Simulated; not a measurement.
# RbBr, PBE: a self-consistent calculation at fixed positions

Program: an electronic-structure code (development build), plane waves with its own PAW datasets. The cell is a known structure type with other elements put in, then strained and with its atoms displaced. It was generated, and needn't be a real material.

## Input

Lengths are in Å, energies in eV and positions fractional. Keys for the starting density, mixing and convergence are left out.

```yaml
crystal:
  lattice:
    - [-0.00304, 3.085264, 3.091209]
    - [3.185898, 0.001108, 3.087061]
    - [3.198597, 3.093816, -0.011592]
  atoms:
    - { symbol: Rb, position: [0.99484, 0.997817, 0.995747] }
    - { symbol: Br, position: [0.493123, 0.501175, 0.495339] }
kpoints:
  mp_grid: { grid: [5, 5, 5], shift: [0.5, 0.5, 0.5] }
magnetization:
  spin_polarized: false
scf:
  occupations: { method: fermi_dirac }
  lower_state_search: "off"
hamiltonian:
  pseudopotentials: { kind: paw }
  xc: pbe
basis:
  ecutwfc: 420
```

## Result

- Free energy: -6053.5077 eV per cell, -3026.7538 eV per atom (its zero depends on the PAW datasets)
- Energy extrapolated to zero smearing: -6053.5077 eV per cell
- Valence electrons: 16
- k-points at the start of the run: 63
- Spin: not polarised

Electrons near each atom are the smooth valence density's integral over a sphere (radii in Å: Rb 1.40, Br 1.40). The spheres may overlap, only waves up to 11 Å⁻¹ are summed, and the values aren't ionic charges.

| Atom | Electrons |
|---|---|
| Rb 1 | 7.54 |
| Br 2 | 6.20 |

Long-wave Fourier components of the smooth valence density, as its integral over the cell times exp(-iG·r), in electrons:

| h k l | d, Å | Re | Im |
|---|---|---|---|
| 0 0 1 | 3.621 | 1.23 | 0.02 |
| 1 0 0 | 3.607 | 1.24 | 0.00 |
| 1 1 1 | 3.603 | 1.23 | 0.12 |
| 0 1 0 | 3.602 | 1.24 | 0.10 |
| 0 1 1 | 3.194 | 7.81 | 0.26 |
| 1 1 0 | 3.095 | 7.47 | 0.31 |
| 1 0 1 | 3.089 | 7.43 | 0.48 |
| 1 0 -1 | 2.228 | 3.73 | 0.03 |
| 1 1 2 | 2.224 | 3.69 | 0.36 |
| 1 2 1 | 2.217 | 3.66 | 0.28 |
| 1 -1 0 | 2.217 | 3.67 | 0.11 |
| 0 1 -1 | 2.189 | 3.53 | -0.07 |
| 2 1 1 | 2.184 | 3.48 | 0.37 |
| 0 1 2 | 1.919 | 1.05 | 0.08 |

This state isn't known to be the ground state.
